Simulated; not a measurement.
# CuCl2Ca2O2, r2SCAN +U: a self-consistent calculation at fixed positions

Program: an electronic-structure code (development build), plane waves with its own PAW datasets. The cell matches entry 1550295 of the Crystallography Open Database, at 1.043 times its volume per atom.

## Input

Lengths are in Å, energies in eV and positions fractional. Keys for the starting density, mixing and convergence are left out.

```yaml
crystal:
  lattice:
    - [-1.96129807, 1.96129807, 7.62213773]
    - [1.96129807, -1.96129807, 7.62213773]
    - [1.96129807, 1.96129807, -7.62213773]
  atoms:
    - { symbol: Cu, position: [0.5, 0.5, 0.0] }
    - { symbol: Cl, position: [0.31738, 0.31738, 0.0] }
    - { symbol: Cl, position: [0.68262, 0.68262, 0.0] }
    - { symbol: Ca, position: [0.10434, 0.10434, 0.0] }
    - { symbol: Ca, position: [0.89566, 0.89566, 0.0] }
    - { symbol: O, position: [0.5, 0.0, 0.5] }
    - { symbol: O, position: [0.0, 0.5, 0.5] }
kpoints:
  mp_grid: { grid: [5, 5, 6], shift: [0.5, 0.5, 0.0] }
magnetization:
  spin_polarized: true
scf:
  occupations: { method: fermi_dirac }
hamiltonian:
  pseudopotentials: { kind: paw }
  xc: r2scan
  hubbard:
    projectors: all-electron-ortho-atomic
    sites: [{ species: Cu, l: d, u_eff: 3.09 }]
basis:
  ecutwfc: 500
```

## Result

- Free energy: -13589.1807 eV per cell, -1941.3115 eV per atom (its zero depends on the PAW datasets)
- Energy extrapolated to zero smearing: -13589.1730 eV per cell
- Valence electrons: 65
- k-points at the start of the run: 48
- Spin: collinear
- Total spin moment of the cell: about 0.7 μB

Electrons near each atom are the smooth valence density's integral over a sphere (radii in Å: Cu 1.40, Cl 1.28, Ca 1.40, O 0.95). The spheres may overlap, only waves up to 11 Å⁻¹ are summed, and the values aren't ionic charges. The spin moments are the program's own, from other spheres that don't overlap.

| Atom | Electrons | Spin moment, μB |
|---|---|---|
| Cu 1 | 19.05 | 0.52 |
| Cl 2 | 6.25 | 0.00 |
| Cl 3 | 6.25 | 0.00 |
| Ca 4 | 8.39 | 0.00 |
| Ca 5 | 8.39 | 0.00 |
| O 6 | 5.71 | 0.09 |
| O 7 | 5.71 | 0.09 |

Eigenvalues of the Hubbard occupation matrices (spin up; spin down):

- Cu 1 3d: 0.95 0.98 1.00 1.00 1.00; 0.47 0.98 1.00 1.00 1.00

Long-wave Fourier components of the smooth valence density, as its integral over the cell times exp(-iG·r), in electrons:

| h k l | d, Å | Re | Im |
|---|---|---|---|
| 1 1 -1 | 7.622 | 25.8 | 0.00 |
| 2 2 -2 | 3.811 | 13.5 | 0.00 |
| 0 1 0 | 3.799 | -9.10 | 0.00 |
| 0 1 -1 | 3.799 | -9.10 | 0.00 |
| 1 0 0 | 3.799 | -9.10 | 0.00 |
| 1 0 -1 | 3.799 | -9.10 | 0.00 |
| 1 2 -2 | 3.105 | -11.9 | 0.00 |
| 1 2 -1 | 3.105 | -11.9 | 0.00 |
| 2 1 -2 | 3.105 | -11.9 | 0.00 |
| 2 1 -1 | 3.105 | -11.9 | 0.00 |
| 0 0 1 | 2.774 | 22.1 | 0.00 |
| 1 -1 0 | 2.774 | 22.1 | 0.00 |
| 0 2 -1 | 2.607 | 4.20 | 0.00 |
| 1 1 0 | 2.607 | 4.20 | 0.00 |

This state isn't known to be the ground state.
